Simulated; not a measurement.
# K2Nb2S8Ag4, PBE: a self-consistent calculation at fixed positions

Program: an electronic-structure code (development build), plane waves with its own PAW datasets. The cell is a known structure type with other elements put in, at an estimated volume. It was generated, and needn't be a real material.

## Input

Lengths are in Å, energies in eV and positions fractional. Keys for the starting density, mixing and convergence are left out.

```yaml
crystal:
  lattice:
    - [-7.408759, 0.0, 0.0]
    - [0.0, 0.0, 5.448926]
    - [0.0, 9.103396, 2.724463]
  atoms:
    - { symbol: K, position: [0.75, 0.4585, 0.362] }
    - { symbol: K, position: [0.25, 0.8205, 0.638] }
    - { symbol: Nb, position: [0.75, 0.9982, 0.77926] }
    - { symbol: Nb, position: [0.25, 0.77746, 0.22074] }
    - { symbol: S, position: [0.75, 0.64814, 0.99196] }
    - { symbol: S, position: [0.25, 0.6401, 0.00804] }
    - { symbol: Ag, position: [0.75, 0.47267, 0.78263] }
    - { symbol: Ag, position: [0.25, 0.2553, 0.21737] }
    - { symbol: S, position: [0.00575, 0.24472, 0.782] }
    - { symbol: S, position: [0.99425, 0.02672, 0.218] }
    - { symbol: S, position: [0.49425, 0.24472, 0.782] }
    - { symbol: S, position: [0.50575, 0.02672, 0.218] }
    - { symbol: Ag, position: [0.0, 0.91155, 0.0] }
    - { symbol: Ag, position: [0.5, 0.91155, 0.0] }
    - { symbol: S, position: [0.75, 0.85879, 0.57522] }
    - { symbol: S, position: [0.25, 0.43401, 0.42478] }
kpoints:
  mp_grid: { grid: [3, 4, 2], shift: [0.5, 0.5, 0.0] }
magnetization:
  spin_polarized: false
scf:
  occupations: { method: fermi_dirac }
  lower_state_search: "off"
hamiltonian:
  pseudopotentials: { kind: paw }
  xc: pbe
basis:
  ecutwfc: 420
```

## Result

- Free energy: -49767.3252 eV per cell, -3110.4578 eV per atom (its zero depends on the PAW datasets)
- Energy extrapolated to zero smearing: -49767.3251 eV per cell
- Valence electrons: 168
- k-points at the start of the run: 8
- Spin: not polarised

Electrons near each atom are the smooth valence density's integral over a sphere (radii in Å: K 1.40, Nb 1.40, S 1.32, Ag 1.40). The spheres may overlap, only waves up to 11 Å⁻¹ are summed, and the values aren't ionic charges.

| Atom | Electrons |
|---|---|
| K 1 | 7.80 |
| K 2 | 7.80 |
| Nb 3 | 11.83 |
| Nb 4 | 11.83 |
| S 5 | 5.61 |
| S 6 | 5.61 |
| Ag 7 | 18.61 |
| Ag 8 | 18.61 |
| S 9 | 5.60 |
| S 10 | 5.60 |
| S 11 | 5.60 |
| S 12 | 5.60 |
| Ag 13 | 18.59 |
| Ag 14 | 18.59 |
| S 15 | 5.43 |
| S 16 | 5.43 |

Long-wave Fourier components of the smooth valence density, as its integral over the cell times exp(-iG·r), in electrons:

| h k l | d, Å | Re | Im |
|---|---|---|---|
| 0 0 1 | 9.103 | 42.7 | 0.00 |
| 1 0 1 | 5.746 | -46.7 | 0.00 |
| 1 0 -1 | 5.746 | 46.7 | 0.00 |
| 0 1 0 | 5.220 | 21.7 | 10.9 |
| 0 1 1 | 5.220 | 21.7 | 10.9 |
| 0 0 2 | 4.552 | -19.3 | 0.00 |
| 1 1 0 | 4.267 | -1.49 | -9.17 |
| 1 1 1 | 4.267 | 1.49 | 9.17 |
| 1 -1 0 | 4.267 | 1.49 | -9.17 |
| 1 -1 -1 | 4.267 | -1.49 | 9.17 |
| 0 1 2 | 4.054 | 29.0 | 18.7 |
| 0 1 -1 | 4.054 | 29.0 | 18.7 |
| 1 0 2 | 3.878 | -24.3 | 0.00 |
| 1 0 -2 | 3.878 | 24.3 | 0.00 |

This state isn't known to be the ground state.
